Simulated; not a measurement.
# CrSi8C9, PBE: a self-consistent calculation at fixed positions

Program: an electronic-structure code (development build), plane waves with its own PAW datasets. The cell is a slab in vacuum. It was generated, and needn't be a real material.

## Input

Lengths are in Å, energies in eV and positions fractional. Keys for the starting density, mixing and convergence are left out.

```yaml
crystal:
  lattice:
    - [9.43865995, 0.0, 0.0]
    - [-4.71932997, 8.17411929, 0.0]
    - [0.0, 0.0, 12.0]
  atoms:
    - { symbol: Cr, position: [0.0, 0.0, 0.5], spin: 3.0 }
    - { symbol: Si, position: [0.0, 0.333333333, 0.5] }
    - { symbol: Si, position: [0.0, 0.666666667, 0.5] }
    - { symbol: Si, position: [0.333333333, 0.0, 0.5] }
    - { symbol: Si, position: [0.333333333, 0.333333333, 0.5] }
    - { symbol: Si, position: [0.333333333, 0.666666667, 0.5] }
    - { symbol: Si, position: [0.666666667, 0.0, 0.5] }
    - { symbol: Si, position: [0.666666667, 0.333333333, 0.5] }
    - { symbol: Si, position: [0.666666667, 0.666666667, 0.5] }
    - { symbol: C, position: [0.111904615, 0.22380923, 0.5] }
    - { symbol: C, position: [0.111111111, 0.555555556, 0.5] }
    - { symbol: C, position: [0.111904615, 0.888095385, 0.5] }
    - { symbol: C, position: [0.444444444, 0.222222222, 0.5] }
    - { symbol: C, position: [0.444444444, 0.555555556, 0.5] }
    - { symbol: C, position: [0.444444444, 0.888888889, 0.5] }
    - { symbol: C, position: [0.777777778, 0.222222222, 0.5] }
    - { symbol: C, position: [0.777777778, 0.555555556, 0.5] }
    - { symbol: C, position: [0.77619077, 0.888095385, 0.5] }
kpoints:
  mp_grid: { grid: [3, 3, 1], shift: [0.0, 0.0, 0.0] }
magnetization:
  spin_polarized: true
scf:
  occupations: { method: gaussian, width: 0.0708 }
hamiltonian:
  pseudopotentials: { kind: paw }
  xc: pbe
basis:
  ecutwfc: 420
total_charge: -1
```

## Result

- Free energy: -10714.3695 eV per cell, -595.2427 eV per atom (its zero depends on the PAW datasets)
- Energy extrapolated to zero smearing: -10714.3695 eV per cell
- Valence electrons: 83
- k-points at the start of the run: 3
- Spin: collinear
- Total spin moment of the cell: about 3.0 μB

Electrons near each atom are the smooth valence density's integral over a sphere (radii in Å: Cr 1.40, Si 1.40, C 1.06). The spheres may overlap, only waves up to 11 Å⁻¹ are summed, and the values aren't ionic charges. The spin moments are the program's own, from other spheres that don't overlap.

| Atom | Electrons | Spin moment, μB |
|---|---|---|
| Cr 1 | 14.25 | 1.79 |
| Si 2 | 4.28 | 0.02 |
| Si 3 | 4.28 | 0.02 |
| Si 4 | 4.28 | 0.02 |
| Si 5 | 4.28 | 0.02 |
| Si 6 | 4.27 | 0.02 |
| Si 7 | 4.28 | 0.02 |
| Si 8 | 4.27 | 0.00 |
| Si 9 | 4.28 | 0.02 |
| C 10 | 4.13 | -0.08 |
| C 11 | 4.11 | -0.01 |
| C 12 | 4.13 | -0.08 |
| C 13 | 4.12 | -0.01 |
| C 14 | 4.11 | -0.01 |
| C 15 | 4.11 | -0.01 |
| C 16 | 4.12 | -0.01 |
| C 17 | 4.12 | -0.01 |
| C 18 | 4.13 | -0.08 |

Long-wave Fourier components of the smooth valence density, as its integral over the cell times exp(-iG·r), in electrons:

| h k l | d, Å | Re | Im |
|---|---|---|---|
| 0 0 1 | 12.000 | -78.6 | 0.00 |
| 0 1 0 | 8.174 | 9.80 | 0.05 |
| 1 0 0 | 8.174 | 9.80 | -0.05 |
| 1 -1 0 | 8.174 | 9.80 | 0.05 |
| 0 1 1 | 6.756 | -9.66 | -0.04 |
| 0 1 -1 | 6.756 | -9.66 | -0.04 |
| 1 0 1 | 6.756 | -9.66 | 0.04 |
| 1 0 -1 | 6.756 | -9.66 | 0.04 |
| 1 -1 1 | 6.756 | -9.66 | -0.04 |
| 1 -1 -1 | 6.756 | -9.66 | -0.04 |
| 0 0 2 | 6.000 | 67.3 | 0.00 |
| 0 1 2 | 4.837 | 9.27 | 0.02 |
| 0 1 -2 | 4.837 | 9.27 | 0.02 |
| 1 0 2 | 4.837 | 9.27 | -0.02 |

This state isn't known to be the ground state.
